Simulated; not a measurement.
# Pt4Sn4Pb, a composed functional: a self-consistent calculation at fixed positions

Program: an electronic-structure code (development build), plane waves with its own PAW datasets. The cell is a crystal's, with a point defect. It was generated, and needn't be a real material.

## Input

Lengths are in Å, energies in eV and positions fractional. Keys for the starting density, mixing and convergence are left out.

```yaml
crystal:
  lattice:
    - [6.297835, 3.523592, 0.111293]
    - [-2.263265, 3.807625, -0.114924]
    - [0.150038, -0.089406, 5.878149]
  atoms:
    - { symbol: Pt, position: [0.988577, 0.009495, 0.999101] }
    - { symbol: Pt, position: [0.503765, 0.480055, 0.982159] }
    - { symbol: Pt, position: [0.008923, 0.998485, 0.495896] }
    - { symbol: Pt, position: [0.498541, 0.491648, 0.475129] }
    - { symbol: Sn, position: [0.167249, 0.506707, 0.240435] }
    - { symbol: Sn, position: [0.665981, 0.977162, 0.244788] }
    - { symbol: Sn, position: [0.325881, 0.990369, 0.731569] }
    - { symbol: Sn, position: [0.829591, 0.514071, 0.757189] }
    - { symbol: Pb, position: [0.633181, 0.951626, 0.705839] }
kpoints:
  mp_grid: { grid: [3, 4, 3], shift: [0.5, 0.5, 0.0] }
magnetization:
  spin_polarized: false
scf:
  occupations: { method: gaussian, width: 0.0179 }
  lower_state_search: "off"
hamiltonian:
  pseudopotentials: { kind: paw }
  xc: { exchange: rpw86, correlation: none }
basis:
  ecutwfc: 420
```

## Result

- Free energy: -85728.0365 eV per cell, -9525.3374 eV per atom (its zero depends on the PAW datasets)
- Energy extrapolated to zero smearing: -85728.0358 eV per cell
- Valence electrons: 142
- k-points at the start of the run: 18
- Spin: not polarised

Electrons near each atom are the smooth valence density's integral over a sphere (radii in Å: Pt 1.40, Sn 1.40, Pb 1.40). The spheres may overlap, only waves up to 11 Å⁻¹ are summed, and the values aren't ionic charges.

| Atom | Electrons |
|---|---|
| Pt 1 | 16.98 |
| Pt 2 | 17.08 |
| Pt 3 | 16.97 |
| Pt 4 | 17.14 |
| Sn 5 | 12.21 |
| Sn 6 | 12.40 |
| Sn 7 | 12.67 |
| Sn 8 | 12.54 |
| Pb 9 | 12.86 |

Long-wave Fourier components of the smooth valence density, as its integral over the cell times exp(-iG·r), in electrons:

| h k l | d, Å | Re | Im |
|---|---|---|---|
| 1 0 0 | 7.212 | -8.06 | 9.39 |
| 0 0 1 | 5.870 | -2.78 | 9.98 |
| 1 0 1 | 4.619 | -4.69 | -4.50 |
| 1 0 -1 | 4.490 | 10.0 | 7.38 |
| 0 1 0 | 4.424 | 9.65 | 3.32 |
| 1 -1 0 | 3.814 | 30.4 | 6.66 |
| 1 1 0 | 3.729 | 24.0 | 5.50 |
| 0 1 -1 | 3.623 | -1.96 | -10.9 |
| 2 0 0 | 3.606 | 29.4 | -9.46 |
| 0 1 1 | 3.449 | -5.97 | 5.72 |
| 1 -1 1 | 3.289 | 24.7 | -3.80 |
| 1 1 -1 | 3.189 | -23.5 | 7.57 |
| 1 -1 -1 | 3.115 | -22.2 | 4.14 |
| 2 0 1 | 3.113 | -20.7 | 0.67 |

This state isn't known to be the ground state.
